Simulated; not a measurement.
# Mg2ONCl2H2, a composed functional: a self-consistent calculation at fixed positions

Program: an electronic-structure code (development build), plane waves with its own PAW datasets. The cell is a crystal's, with a point defect. It was generated, and needn't be a real material.

## Input

Lengths are in Å, energies in eV and positions fractional. Keys for the starting density, mixing and convergence are left out.

```yaml
crystal:
  lattice:
    - [3.576529, 0.016626, 0.005514]
    - [-1.773866, 3.068105, -0.054305]
    - [0.015392, -0.166159, 9.86243]
  atoms:
    - { symbol: Mg, position: [0.338392, 0.701289, 0.011082] }
    - { symbol: Mg, position: [0.658702, 0.338251, 0.510853] }
    - { symbol: O, position: [0.983504, 0.985178, 0.089223] }
    - { symbol: "N", position: [0.987011, 0.00181, 0.591844] }
    - { symbol: Cl, position: [0.332838, 0.663697, 0.342771] }
    - { symbol: Cl, position: [0.67686, 0.330427, 0.844684] }
    - { symbol: H, position: [0.012762, 0.016243, 0.175347] }
    - { symbol: H, position: [0.001911, 0.006781, 0.672819] }
kpoints:
  mp_grid: { grid: [6, 6, 2], shift: [0.0, 0.5, 0.0] }
magnetization:
  spin_polarized: false
scf:
  occupations: { method: fermi_dirac }
  lower_state_search: "off"
hamiltonian:
  pseudopotentials: { kind: paw }
  xc: { exchange: r2scan, correlation: pbesol }
basis:
  ecutwfc: 500
```

## Result

- Free energy: -7023.4818 eV per cell, -877.9352 eV per atom (its zero depends on the PAW datasets)
- Energy extrapolated to zero smearing: -7023.4198 eV per cell
- Valence electrons: 47
- k-points at the start of the run: 36
- Spin: not polarised

Electrons near each atom are the smooth valence density's integral over a sphere (radii in Å: Mg 1.40, O 0.95, N 1.02, Cl 1.28, H 0.66). The spheres may overlap, only waves up to 11 Å⁻¹ are summed, and the values aren't ionic charges.

| Atom | Electrons |
|---|---|
| Mg 1 | 8.95 |
| Mg 2 | 9.01 |
| O 3 | 6.02 |
| N 4 | 5.14 |
| Cl 5 | 6.28 |
| Cl 6 | 6.29 |
| H 7 | 1.42 |
| H 8 | 1.50 |

Long-wave Fourier components of the smooth valence density, as its integral over the cell times exp(-iG·r), in electrons:

| h k l | d, Å | Re | Im |
|---|---|---|---|
| 0 0 1 | 9.858 | 0.94 | -0.52 |
| 0 0 2 | 4.929 | 15.7 | -2.41 |
| 0 0 3 | 3.286 | 0.07 | -0.98 |
| 1 0 0 | 3.104 | -1.75 | 0.79 |
| 1 -1 0 | 3.079 | -2.21 | -0.44 |
| 0 1 0 | 3.075 | -0.23 | 1.01 |
| 1 0 -1 | 2.973 | 6.95 | -7.89 |
| 0 1 -1 | 2.964 | -3.56 | 10.1 |
| 1 -1 1 | 2.956 | 4.68 | 7.45 |
| 1 0 1 | 2.949 | -4.68 | -8.54 |
| 1 -1 -1 | 2.923 | -6.25 | 8.68 |
| 0 1 1 | 2.908 | 8.47 | 9.11 |
| 0 1 -2 | 2.649 | -2.27 | 10.2 |
| 1 0 -2 | 2.644 | -3.97 | 9.24 |

This state isn't known to be the ground state.
